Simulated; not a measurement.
# IrGaTbBrBi2O4, PBE: a self-consistent calculation at fixed positions

Program: an electronic-structure code (development build), plane waves with its own PAW datasets. The cell is a stack of two films. It was generated, and needn't be a real material.

## Input

Lengths are in Å, energies in eV and positions fractional. Keys for the starting density, mixing and convergence are left out.

```yaml
crystal:
  lattice:
    - [3.40461, -0.003734, -8.0e-06]
    - [-0.003734, 3.43995, -0.005547]
    - [-3.2e-05, -0.023826, 14.706884]
  atoms:
    - { symbol: Ir, position: [0.254169, 0.790596, 0.126238], spin: 1.0 }
    - { symbol: Ga, position: [0.859654, 0.348444, 0.048905] }
    - { symbol: Tb, position: [0.938835, 0.509736, 0.492908], spin: 6.0 }
    - { symbol: Br, position: [0.889455, 0.340684, 0.894926] }
    - { symbol: Bi, position: [0.3878, 0.920796, 0.289496] }
    - { symbol: Bi, position: [0.373602, 0.974936, 0.69341] }
    - { symbol: O, position: [0.446427, 0.468924, 0.373612] }
    - { symbol: O, position: [0.014323, 0.974045, 0.383027] }
    - { symbol: O, position: [0.369696, 0.508995, 0.609423] }
    - { symbol: O, position: [0.92009, 0.87573, 0.62133] }
kpoints:
  mp_grid: { grid: [5, 5, 2], shift: [0.5, 0.0, 0.0] }
magnetization:
  spin_polarized: true
scf:
  occupations: { method: fermi_dirac }
hamiltonian:
  pseudopotentials: { kind: paw }
  xc: pbe
basis:
  ecutwfc: 420
```

## Result

- Free energy: -55504.4588 eV per cell, -5550.4459 eV per atom (its zero depends on the PAW datasets)
- Energy extrapolated to zero smearing: -55504.3638 eV per cell
- Valence electrons: 110
- k-points at the start of the run: 26
- Spin: collinear
- Total spin moment of the cell: about 6.0 μB

Electrons near each atom are the smooth valence density's integral over a sphere (radii in Å: Ir 1.40, Ga 1.40, Tb 1.40, Br 1.40, Bi 1.40, O 0.95). The spheres may overlap, only waves up to 11 Å⁻¹ are summed, and the values aren't ionic charges. The spin moments are the program's own, from other spheres that don't overlap.

| Atom | Electrons | Spin moment, μB |
|---|---|---|
| Ir 1 | 15.96 | 0.01 |
| Ga 2 | 12.29 | 0.00 |
| Tb 3 | 16.88 | 5.73 |
| Br 4 | 6.17 | 0.00 |
| Bi 5 | 13.41 | 0.00 |
| Bi 6 | 13.31 | 0.00 |
| O 7 | 5.78 | 0.03 |
| O 8 | 5.84 | 0.02 |
| O 9 | 5.82 | 0.02 |
| O 10 | 5.88 | 0.02 |

Long-wave Fourier components of the smooth valence density, as its integral over the cell times exp(-iG·r), in electrons:

| h k l | d, Å | Re | Im |
|---|---|---|---|
| 0 0 1 | 14.707 | -15.3 | -13.2 |
| 0 0 2 | 7.353 | 8.47 | -17.2 |
| 0 0 3 | 4.902 | 10.5 | -12.0 |
| 0 0 4 | 3.677 | -12.2 | -4.79 |
| 0 1 0 | 3.440 | -2.14 | 9.98 |
| 1 0 0 | 3.405 | 8.55 | -12.0 |
| 0 1 -1 | 3.352 | -3.24 | -6.32 |
| 0 1 1 | 3.347 | 11.1 | -7.65 |
| 1 0 -1 | 3.317 | 6.02 | 1.32 |
| 1 0 1 | 3.317 | -8.21 | 3.15 |
| 0 1 -2 | 3.120 | -40.2 | -7.54 |
| 0 1 2 | 3.112 | -18.8 | -13.0 |
| 1 0 -2 | 3.090 | 35.1 | 19.2 |
| 1 0 2 | 3.090 | 17.5 | 19.3 |

This state isn't known to be the ground state. An open f shell has many self-consistent states, and a run often ends in a higher one.
